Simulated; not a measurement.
# Hf4Te4Sn4C, PBE: a self-consistent calculation at fixed positions

Program: an electronic-structure code (development build), plane waves with its own PAW datasets. The cell is a crystal's, with a point defect. It was generated, and needn't be a real material.

## Input

Lengths are in Å, energies in eV and positions fractional. Keys for the starting density, mixing and convergence are left out.

```yaml
crystal:
  lattice:
    - [8.098398, 0.001486, 0.004675]
    - [0.000743, 4.045907, -0.002236]
    - [0.005134, -0.004912, 8.877034]
  atoms:
    - { symbol: Hf, position: [0.003259, 0.507592, 0.23869] }
    - { symbol: Hf, position: [0.490428, 0.521054, 0.248061] }
    - { symbol: Hf, position: [0.245151, 0.995875, 0.749676] }
    - { symbol: Hf, position: [0.757941, 0.993625, 0.764721] }
    - { symbol: Te, position: [0.996947, 0.482739, 0.612946] }
    - { symbol: Te, position: [0.505344, 0.502662, 0.630723] }
    - { symbol: Te, position: [0.242788, 0.029186, 0.377441] }
    - { symbol: Te, position: [0.750973, 0.99336, 0.39012] }
    - { symbol: Sn, position: [0.003405, 0.991038, 0.997454] }
    - { symbol: Sn, position: [0.507161, 0.97004, 0.998579] }
    - { symbol: Sn, position: [0.256817, 0.512377, 0.009557] }
    - { symbol: Sn, position: [0.74657, 0.515173, 0.995622] }
    - { symbol: C, position: [0.548098, 0.956364, 0.538576] }
kpoints:
  mp_grid: { grid: [3, 5, 2], shift: [0.0, 0.5, 0.5] }
magnetization:
  spin_polarized: true
scf:
  occupations: { method: fermi_dirac }
hamiltonian:
  pseudopotentials: { kind: paw }
  xc: pbe
total_charge: -1
basis:
  ecutwfc: 420
```

## Result

- Free energy: -115136.1733 eV per cell, -8856.6287 eV per atom (its zero depends on the PAW datasets)
- Energy extrapolated to zero smearing: -115136.0742 eV per cell
- Valence electrons: 229
- k-points at the start of the run: 15
- Spin: collinear, with every site's spin moment under 0.01 μB

Electrons near each atom are the smooth valence density's integral over a sphere (radii in Å: Hf 1.40, Te 1.40, Sn 1.40, C 1.06). The spheres may overlap, only waves up to 11 Å⁻¹ are summed, and the values aren't ionic charges.

| Atom | Electrons |
|---|---|
| Hf 1 | 23.96 |
| Hf 2 | 23.93 |
| Hf 3 | 23.90 |
| Hf 4 | 24.03 |
| Te 5 | 14.19 |
| Te 6 | 14.37 |
| Te 7 | 14.20 |
| Te 8 | 14.28 |
| Sn 9 | 12.60 |
| Sn 10 | 12.61 |
| Sn 11 | 12.60 |
| Sn 12 | 12.63 |
| C 13 | 3.80 |

Long-wave Fourier components of the smooth valence density, as its integral over the cell times exp(-iG·r), in electrons:

| h k l | d, Å | Re | Im |
|---|---|---|---|
| 0 0 1 | 8.877 | 9.08 | 1.50 |
| 1 0 0 | 8.098 | -1.56 | 0.21 |
| 1 0 1 | 5.986 | -2.04 | -0.17 |
| 1 0 -1 | 5.979 | 6.74 | 0.59 |
| 0 0 2 | 4.439 | -35.1 | -1.37 |
| 2 0 0 | 4.049 | 2.41 | -1.47 |
| 0 1 0 | 4.046 | 2.88 | 7.32 |
| 1 0 2 | 3.894 | -6.32 | 4.74 |
| 1 0 -2 | 3.890 | 2.40 | 4.81 |
| 2 0 1 | 3.686 | -0.90 | -45.2 |
| 0 1 -1 | 3.683 | -4.65 | -43.9 |
| 2 0 -1 | 3.682 | -2.76 | 48.4 |
| 0 1 1 | 3.680 | -1.50 | 54.5 |
| 1 1 0 | 3.620 | -2.85 | -2.84 |

This state isn't known to be the ground state.
